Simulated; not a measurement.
# Eu8In4, PBE: a self-consistent calculation at fixed positions

Program: an electronic-structure code (development build), plane waves with its own PAW datasets. The cell is a known structure type with other elements put in, at an estimated volume. It was generated, and needn't be a real material.

## Input

Lengths are in Å, energies in eV and positions fractional. Keys for the starting density, mixing and convergence are left out.

```yaml
crystal:
  lattice:
    - [2.47784556, 7.43353668, -8.62193094]
    - [4.95569112, 0.0, 0.0]
    - [-2.47784556, 2.47784556, 8.62193094]
  atoms:
    - { symbol: Eu, position: [0.25, 0.0, 0.25], spin: 7.0 }
    - { symbol: Eu, position: [0.75, 0.0, 0.75], spin: 7.0 }
    - { symbol: Eu, position: [0.0, 0.5, 0.0], spin: 7.0 }
    - { symbol: Eu, position: [0.5, 0.5, 0.5], spin: 7.0 }
    - { symbol: Eu, position: [0.335875, 0.32825, 0.992375], spin: 7.0 }
    - { symbol: Eu, position: [0.835875, 0.32825, 0.492375], spin: 7.0 }
    - { symbol: Eu, position: [0.164125, 0.67175, 0.507625], spin: 7.0 }
    - { symbol: Eu, position: [0.664125, 0.67175, 0.007625], spin: 7.0 }
    - { symbol: In, position: [0.43167, 0.13666, 0.70499] }
    - { symbol: In, position: [0.93167, 0.13666, 0.20499] }
    - { symbol: In, position: [0.06833, 0.86334, 0.79501] }
    - { symbol: In, position: [0.56833, 0.86334, 0.29501] }
kpoints:
  mp_grid: { grid: [2, 4, 3], shift: [0.0, 0.0, 0.0] }
magnetization:
  spin_polarized: true
scf:
  occupations: { method: gaussian, width: 0.0165 }
hamiltonian:
  pseudopotentials: { kind: paw }
  xc: pbe
basis:
  ecutwfc: 420
```

## Result

- Free energy: -92526.3417 eV per cell, -7710.5285 eV per atom (its zero depends on the PAW datasets)
- Energy extrapolated to zero smearing: -92526.3403 eV per cell
- Valence electrons: 188
- k-points at the start of the run: 14
- Spin: collinear
- Total spin moment of the cell: about 61.2 μB

Electrons near each atom are the smooth valence density's integral over a sphere (radii in Å: Eu 1.40, In 1.40). The spheres may overlap, only waves up to 11 Å⁻¹ are summed, and the values aren't ionic charges. The spin moments are the program's own, from other spheres that don't overlap.

| Atom | Electrons | Spin moment, μB |
|---|---|---|
| Eu 1 | 14.84 | 7.07 |
| Eu 2 | 14.84 | 7.07 |
| Eu 3 | 14.84 | 7.06 |
| Eu 4 | 14.84 | 7.06 |
| Eu 5 | 14.75 | 6.96 |
| Eu 6 | 14.75 | 6.96 |
| Eu 7 | 14.75 | 6.96 |
| Eu 8 | 14.75 | 6.96 |
| In 9 | 11.48 | 0.19 |
| In 10 | 11.48 | 0.19 |
| In 11 | 11.48 | 0.19 |
| In 12 | 11.48 | 0.19 |

Long-wave Fourier components of the smooth valence density, as the integral over the cell of the density times exp(-iG·r), in electrons:

| h k l | d, Å | Re | Im |
|---|---|---|---|
| 1 0 -1 | 8.622 | 20.8 | 0.00 |
| 0 1 0 | 4.763 | 2.20 | 0.00 |
| 1 1 -1 | 4.763 | 2.20 | 0.00 |
| 1 0 1 | 4.763 | 2.20 | 0.00 |
| 2 0 0 | 4.763 | 2.21 | 0.00 |
| 2 0 -2 | 4.311 | -6.89 | 0.00 |
| 1 -1 -1 | 3.753 | 15.3 | 0.00 |
| 2 1 -2 | 3.753 | 15.3 | 0.00 |
| 0 0 2 | 3.753 | 15.3 | 0.00 |
| 3 0 -1 | 3.753 | 15.3 | 0.00 |
| 1 -1 1 | 3.504 | 34.2 | 0.00 |
| 2 1 0 | 3.504 | 34.2 | 0.00 |
| 0 1 -2 | 3.246 | -68.9 | 0.00 |
| 1 1 1 | 3.246 | -68.9 | 0.00 |

This state isn't known to be the ground state.
